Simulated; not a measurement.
# EuMg4P3, PBE: a self-consistent calculation at fixed positions

Program: an electronic-structure code (development build), plane waves with its own PAW datasets. The cell is a known structure type with other elements put in, then strained and with its atoms displaced. It was generated, and needn't be a real material.

## Input

Lengths are in Å, energies in eV and positions fractional. Keys for the starting density, mixing and convergence are left out.

```yaml
crystal:
  lattice:
    - [4.212056, -0.0002, -0.020514]
    - [-0.0002, 4.234311, 0.001335]
    - [-0.03761, 0.002448, 7.649605]
  atoms:
    - { symbol: Eu, position: [0.054483, 0.998617, 0.504112] }
    - { symbol: Mg, position: [0.508595, 0.989127, 0.163616] }
    - { symbol: Mg, position: [0.005229, 0.505452, 0.162406] }
    - { symbol: Mg, position: [0.505451, 0.994945, 0.809432] }
    - { symbol: Mg, position: [0.960401, 0.472626, 0.811777] }
    - { symbol: P, position: [0.988923, 0.974254, 0.01417] }
    - { symbol: P, position: [0.542343, 0.507444, 0.337062] }
    - { symbol: P, position: [0.496654, 0.525115, 0.652902] }
kpoints:
  mp_grid: { grid: [4, 4, 3], shift: [0.0, 0.0, 0.0] }
magnetization:
  spin_polarized: false
scf:
  occupations: { method: fermi_dirac }
  lower_state_search: "off"
hamiltonian:
  pseudopotentials: { kind: paw }
  xc: pbe
basis:
  ecutwfc: 420
```

## Result

- Free energy: -18724.1434 eV per cell, -2340.5179 eV per atom (its zero depends on the PAW datasets)
- Energy extrapolated to zero smearing: -18723.7267 eV per cell
- Valence electrons: 72
- k-points at the start of the run: 26
- Spin: not polarised

Electrons near each atom are the smooth valence density's integral over a sphere (radii in Å: Eu 1.40, Mg 1.40, P 1.39). The spheres may overlap, only waves up to 11 Å⁻¹ are summed, and the values aren't ionic charges.

| Atom | Electrons |
|---|---|
| Eu 1 | 14.86 |
| Mg 2 | 9.45 |
| Mg 3 | 9.48 |
| Mg 4 | 9.39 |
| Mg 5 | 9.38 |
| P 6 | 4.91 |
| P 7 | 4.73 |
| P 8 | 4.82 |

Long-wave Fourier components of the smooth valence density, as its integral over the cell times exp(-iG·r), in electrons:

| h k l | d, Å | Re | Im |
|---|---|---|---|
| 0 0 1 | 7.649 | 0.88 | 1.24 |
| 0 1 0 | 4.234 | 9.34 | 0.98 |
| 1 0 0 | 4.212 | 8.35 | -0.72 |
| 0 0 2 | 3.825 | -6.63 | -4.41 |
| 0 1 1 | 3.706 | -4.64 | 0.36 |
| 1 0 -1 | 3.705 | -4.17 | 4.81 |
| 0 1 -1 | 3.704 | -7.61 | -0.27 |
| 1 0 1 | 3.674 | -6.35 | 4.43 |
| 1 -1 0 | 2.986 | -13.8 | -2.81 |
| 1 1 0 | 2.986 | -13.3 | -6.08 |
| 1 0 -2 | 2.845 | 13.8 | -3.98 |
| 0 1 2 | 2.839 | 13.4 | -0.21 |
| 0 1 -2 | 2.837 | 10.3 | 1.29 |
| 1 0 2 | 2.818 | 10.1 | -5.31 |

This state isn't known to be the ground state.
